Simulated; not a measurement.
# O4Ho4Se2, r2SCAN: a self-consistent calculation at fixed positions

Program: an electronic-structure code (development build), plane waves with its own PAW datasets. The cell is strained, with displaced atoms. It was generated, and needn't be a real material.

## Input

Lengths are in Å, energies in eV and positions fractional. Keys for the starting density, mixing and convergence are left out.

```yaml
crystal:
  lattice:
    - [5.61489, 3.283411, -0.027789]
    - [-1.848982, 3.244182, 0.036347]
    - [-0.056993, 0.041687, 6.576944]
  atoms:
    - { symbol: O, position: [0.16646, 0.47575, 0.623415] }
    - { symbol: O, position: [0.666758, 0.006777, 0.616182] }
    - { symbol: O, position: [0.329257, 0.992036, 0.381318] }
    - { symbol: O, position: [0.830224, 0.491156, 0.377055] }
    - { symbol: Ho, position: [0.167526, 0.494384, 0.283338] }
    - { symbol: Ho, position: [0.66424, 0.004254, 0.293167] }
    - { symbol: Ho, position: [0.330958, 0.006195, 0.70505] }
    - { symbol: Ho, position: [0.828394, 0.496502, 0.699753] }
    - { symbol: Se, position: [0.999051, 0.004163, 0.999608] }
    - { symbol: Se, position: [0.503972, 0.485899, 0.002916] }
kpoints:
  mp_grid: { grid: [3, 5, 3], shift: [0.0, 0.5, 0.5] }
magnetization:
  spin_polarized: false
scf:
  occupations: { method: fermi_dirac }
hamiltonian:
  pseudopotentials: { kind: paw }
  xc: r2scan
basis:
  ecutwfc: 500
```

## Result

- Free energy: -58562.3686 eV per cell, -5856.2369 eV per atom (its zero depends on the PAW datasets)
- Energy extrapolated to zero smearing: -58561.7272 eV per cell
- Valence electrons: 140
- k-points at the start of the run: 23
- Spin: not polarised

Electrons near each atom are the smooth valence density's integral over a sphere (radii in Å: O 0.95, Ho 1.40, Se 1.40). The spheres may overlap, only waves up to 11 Å⁻¹ are summed, and the values aren't ionic charges.

| Atom | Electrons |
|---|---|
| O 1 | 5.79 |
| O 2 | 5.81 |
| O 3 | 5.80 |
| O 4 | 5.80 |
| Ho 5 | 19.04 |
| Ho 6 | 19.12 |
| Ho 7 | 19.13 |
| Ho 8 | 19.12 |
| Se 9 | 15.28 |
| Se 10 | 15.28 |

Long-wave Fourier components of the smooth valence density, as its integral over the cell times exp(-iG·r), in electrons:

| h k l | d, Å | Re | Im |
|---|---|---|---|
| 0 0 1 | 6.576 | -7.12 | -0.86 |
| 1 0 0 | 6.504 | -0.55 | 0.39 |
| 1 0 -1 | 4.645 | 0.62 | -1.14 |
| 1 0 1 | 4.604 | 0.39 | -0.80 |
| 0 1 0 | 3.733 | 0.09 | -4.35 |
| 0 0 2 | 3.288 | -24.7 | -3.27 |
| 0 1 1 | 3.274 | -0.06 | 0.36 |
| 1 1 0 | 3.254 | -14.8 | -0.48 |
| 2 0 0 | 3.252 | -16.4 | -1.48 |
| 1 -1 0 | 3.222 | -14.1 | -1.01 |
| 0 1 -1 | 3.220 | -1.20 | -0.71 |
| 1 0 -2 | 2.945 | 0.42 | 2.24 |
| 1 1 1 | 2.931 | 68.8 | 2.14 |
| 2 0 -1 | 2.925 | 69.0 | -0.39 |

This state isn't known to be the ground state.
